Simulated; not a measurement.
# PrAs, PBEsol +U with spin-orbit coupling: a self-consistent calculation at fixed positions

Program: an electronic-structure code (development build), plane waves with its own PAW datasets. The cell is a known structure type with other elements put in, at an estimated volume, with no exact symmetry. It was generated, and needn't be a real material.

## Input

Lengths are in Å, energies in eV and positions fractional. Keys for the starting density, mixing and convergence are left out.

```yaml
crystal:
  lattice:
    - [0.0, 2.94486698, 2.94486698]
    - [2.94486698, 0.0, 2.94486698]
    - [2.94486698, 2.94486698, 0.0]
  atoms:
    - { symbol: Pr, position: [0.018152964, 0.983413922, 0.00592818] }
    - { symbol: As, position: [0.485595454, 0.512307191, 0.513904822] }
kpoints:
  mp_grid: { grid: [5, 5, 5], shift: [0.0, 0.0, 0.0] }
magnetization:
  noncollinear: true
  spin_orbit: true
scf:
  occupations: { method: fermi_dirac }
hamiltonian:
  pseudopotentials: { kind: paw_fr }
  xc: pbesol
  hubbard:
    projectors: all-electron-ortho-atomic
    sites: [{ species: Pr, l: f, u_eff: 7.5 }]
basis:
  ecutwfc: 420
```

## Result

- Free energy: -11662.3224 eV per cell, -5831.1612 eV per atom (its zero depends on the PAW datasets)
- Energy extrapolated to zero smearing: -11662.3170 eV per cell
- Valence electrons: 28
- k-points at the start of the run: 63
- Spin: spinor wavefunctions, with every site's spin moment under 0.01 μB

Electrons near each atom are the smooth valence density's integral over a sphere (radii in Å: Pr 1.40, As 1.40). The spheres may overlap, only waves up to 11 Å⁻¹ are summed, and the values aren't ionic charges.

| Atom | Electrons |
|---|---|
| Pr 1 | 10.43 |
| As 2 | 14.26 |

Eigenvalues of the Hubbard occupation matrices (spin and orbital together):

- Pr 1 4f: 0.00 0.00 0.00 0.00 0.00 0.00 0.01 0.01 0.01 0.01 0.01 0.01 1.00 1.00

Long-wave Fourier components of the smooth valence density, as its integral over the cell times exp(-iG·r), in electrons:

| h k l | d, Å | Re | Im |
|---|---|---|---|
| 0 0 1 | 3.400 | -4.36 | 0.71 |
| 0 1 0 | 3.400 | -4.40 | 1.54 |
| 1 0 0 | 3.400 | -4.40 | -1.75 |
| 1 1 1 | 3.400 | -4.37 | 0.51 |
| 0 1 1 | 2.945 | 15.2 | -1.30 |
| 1 0 1 | 2.945 | 15.3 | -0.77 |
| 1 1 0 | 2.945 | 15.4 | 0.08 |
| 0 1 -1 | 2.082 | 10.1 | 0.46 |
| 1 0 -1 | 2.082 | 10.0 | 1.10 |
| 1 1 2 | 2.082 | 10.0 | -1.42 |
| 1 -1 0 | 2.082 | 9.95 | 0.65 |
| 1 2 1 | 2.082 | 10.0 | -0.96 |
| 2 1 1 | 2.082 | 10.1 | -0.32 |
| 0 1 2 | 1.776 | -4.43 | 1.60 |

This state isn't known to be the ground state. An open f shell has many self-consistent states, and a run often ends in a higher one.
